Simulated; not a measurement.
# Bi2Cd2I2Se4, r2SCAN: a self-consistent calculation at fixed positions

Program: an electronic-structure code (development build), plane waves with its own PAW datasets. The cell is a slab in vacuum. It was generated, and needn't be a real material.

## Input

Lengths are in Å, energies in eV and positions fractional. Keys for the starting density, mixing and convergence are left out.

```yaml
crystal:
  lattice:
    - [10.08681, 0.0, 0.0]
    - [0.142684, 4.131173, 0.0]
    - [0.0, 0.0, 22.7605407]
  atoms:
    - { symbol: Bi, position: [0.312628, 0.267784, 0.37345334] }
    - { symbol: Bi, position: [0.722167, 0.287216, 0.62654666] }
    - { symbol: Cd, position: [0.517138, 0.831278, 0.50443752] }
    - { symbol: Cd, position: [0.008117, 0.755682, 0.50458662] }
    - { symbol: I, position: [0.917727, 0.297399, 0.42475062] }
    - { symbol: I, position: [0.113098, 0.326053, 0.59174405] }
    - { symbol: Se, position: [0.253277, 0.786819, 0.45548883] }
    - { symbol: Se, position: [0.750602, 0.734034, 0.55416664] }
    - { symbol: Se, position: [0.549368, 0.334065, 0.43172656] }
    - { symbol: Se, position: [0.463226, 0.317484, 0.58629408] }
kpoints:
  mp_grid: { grid: [2, 4, 1], shift: [0.5, 0.0, 0.0] }
magnetization:
  spin_polarized: false
scf:
  occupations: { method: fermi_dirac, width: 0.1052 }
  lower_state_search: "off"
hamiltonian:
  pseudopotentials: { kind: paw }
  xc: r2scan
efield:
  axis: 3
  dipole_correction: true
basis:
  ecutwfc: 500
```

## Result

- Free energy: -78329.6877 eV per cell, -7832.9688 eV per atom (its zero depends on the PAW datasets)
- Energy extrapolated to zero smearing: -78329.6539 eV per cell
- Valence electrons: 168
- k-points at the start of the run: 4
- Spin: not polarised

Electrons near each atom are the smooth valence density's integral over a sphere (radii in Å: Bi 1.40, Cd 1.40, I 1.40, Se 1.40). The spheres may overlap, only waves up to 11 Å⁻¹ are summed, and the values aren't ionic charges.

| Atom | Electrons |
|---|---|
| Bi 1 | 12.65 |
| Bi 2 | 12.78 |
| Cd 3 | 18.72 |
| Cd 4 | 18.63 |
| I 5 | 15.12 |
| I 6 | 15.08 |
| Se 7 | 14.94 |
| Se 8 | 15.15 |
| Se 9 | 14.99 |
| Se 10 | 14.92 |

Long-wave Fourier components of the smooth valence density, as its integral over the cell times exp(-iG·r), in electrons:

| h k l | d, Å | Re | Im |
|---|---|---|---|
| 0 0 1 | 22.761 | -148 | 5.16 |
| 0 0 2 | 11.380 | 96.9 | -7.38 |
| 1 0 0 | 10.081 | -11.3 | 0.55 |
| 1 0 1 | 9.217 | -5.71 | -0.14 |
| 1 0 -1 | 9.217 | 23.7 | -1.70 |
| 0 0 3 | 7.587 | -38.7 | 5.27 |
| 1 0 2 | 7.546 | 16.8 | 1.07 |
| 1 0 -2 | 7.546 | -23.9 | 2.41 |
| 1 0 3 | 6.062 | -17.0 | -2.75 |
| 1 0 -3 | 6.062 | 13.0 | -2.00 |
| 0 0 4 | 5.690 | -4.74 | 0.31 |
| 2 0 0 | 5.040 | 20.2 | -4.20 |
| 1 0 4 | 4.955 | 10.2 | 3.56 |
| 1 0 -4 | 4.955 | -0.30 | 0.69 |

This state isn't known to be the ground state.
